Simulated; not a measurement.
# CdP2C6H2, revPBE: a self-consistent calculation at fixed positions

Program: an electronic-structure code (development build), plane waves with its own PAW datasets. The cell is a known structure type with other elements put in, then strained and with its atoms displaced. It was generated, and needn't be a real material.

## Input

Lengths are in Å, energies in eV and positions fractional. Keys for the starting density, mixing and convergence are left out.

```yaml
crystal:
  lattice:
    - [2.95254, 4.814294, 0.006457]
    - [-2.801521, 4.727103, -0.069896]
    - [0.075332, -0.036137, 5.521075]
  atoms:
    - { symbol: Cd, position: [0.99368, 0.013238, 0.485641] }
    - { symbol: P, position: [0.667666, 0.65178, 0.198634] }
    - { symbol: P, position: [0.340067, 0.342014, 0.822741] }
    - { symbol: C, position: [0.834277, 0.820761, 0.283528] }
    - { symbol: C, position: [0.38439, 0.802627, 0.266962] }
    - { symbol: C, position: [0.819284, 0.367683, 0.26997] }
    - { symbol: C, position: [0.648634, 0.163865, 0.715996] }
    - { symbol: C, position: [0.190302, 0.188162, 0.725855] }
    - { symbol: C, position: [0.172383, 0.630321, 0.730615] }
    - { symbol: H, position: [0.675147, 0.654857, 0.950993] }
    - { symbol: H, position: [0.360633, 0.312445, 0.066983] }
kpoints:
  mp_grid: { grid: [4, 4, 3], shift: [0.0, 0.5, 0.0] }
magnetization:
  spin_polarized: false
scf:
  occupations: { method: fermi_dirac }
  lower_state_search: "off"
hamiltonian:
  pseudopotentials: { kind: paw }
  xc: revpbe
basis:
  ecutwfc: 420
```

## Result

- Free energy: -11287.1522 eV per cell, -1026.1047 eV per atom (its zero depends on the PAW datasets)
- Energy extrapolated to zero smearing: -11287.0267 eV per cell
- Valence electrons: 56
- k-points at the start of the run: 24
- Spin: not polarised

Electrons near each atom are the smooth valence density's integral over a sphere (radii in Å: Cd 1.40, P 1.39, C 1.06, H 0.66). The spheres may overlap, only waves up to 11 Å⁻¹ are summed, and the values aren't ionic charges.

| Atom | Electrons |
|---|---|
| Cd 1 | 19.30 |
| P 2 | 7.74 |
| P 3 | 7.36 |
| C 4 | 3.68 |
| C 5 | 3.93 |
| C 6 | 4.01 |
| C 7 | 3.65 |
| C 8 | 3.81 |
| C 9 | 3.81 |
| H 10 | 0.77 |
| H 11 | 0.79 |

Long-wave Fourier components of the smooth valence density, as the integral over the cell of the density times exp(-iG·r), in electrons:

| h k l | d, Å | Re | Im |
|---|---|---|---|
| 0 0 1 | 5.519 | -16.1 | -1.92 |
| 1 0 0 | 4.994 | 14.0 | 1.13 |
| 0 1 0 | 4.858 | 13.2 | -1.34 |
| 1 1 0 | 4.769 | 13.8 | -0.29 |
| 1 0 1 | 3.734 | -7.52 | -2.11 |
| 0 1 -1 | 3.702 | -26.0 | 1.86 |
| 1 0 -1 | 3.673 | -26.2 | -0.08 |
| 1 1 -1 | 3.633 | -6.48 | 2.42 |
| 0 1 1 | 3.593 | -7.94 | 0.20 |
| 1 1 1 | 3.584 | -25.7 | -1.47 |
| 1 -1 0 | 2.875 | 13.3 | 1.78 |
| 2 1 0 | 2.820 | 13.4 | 1.22 |
| 0 0 2 | 2.760 | -0.75 | 2.23 |
| 1 2 0 | 2.746 | 12.9 | -0.55 |

This state isn't known to be the ground state.
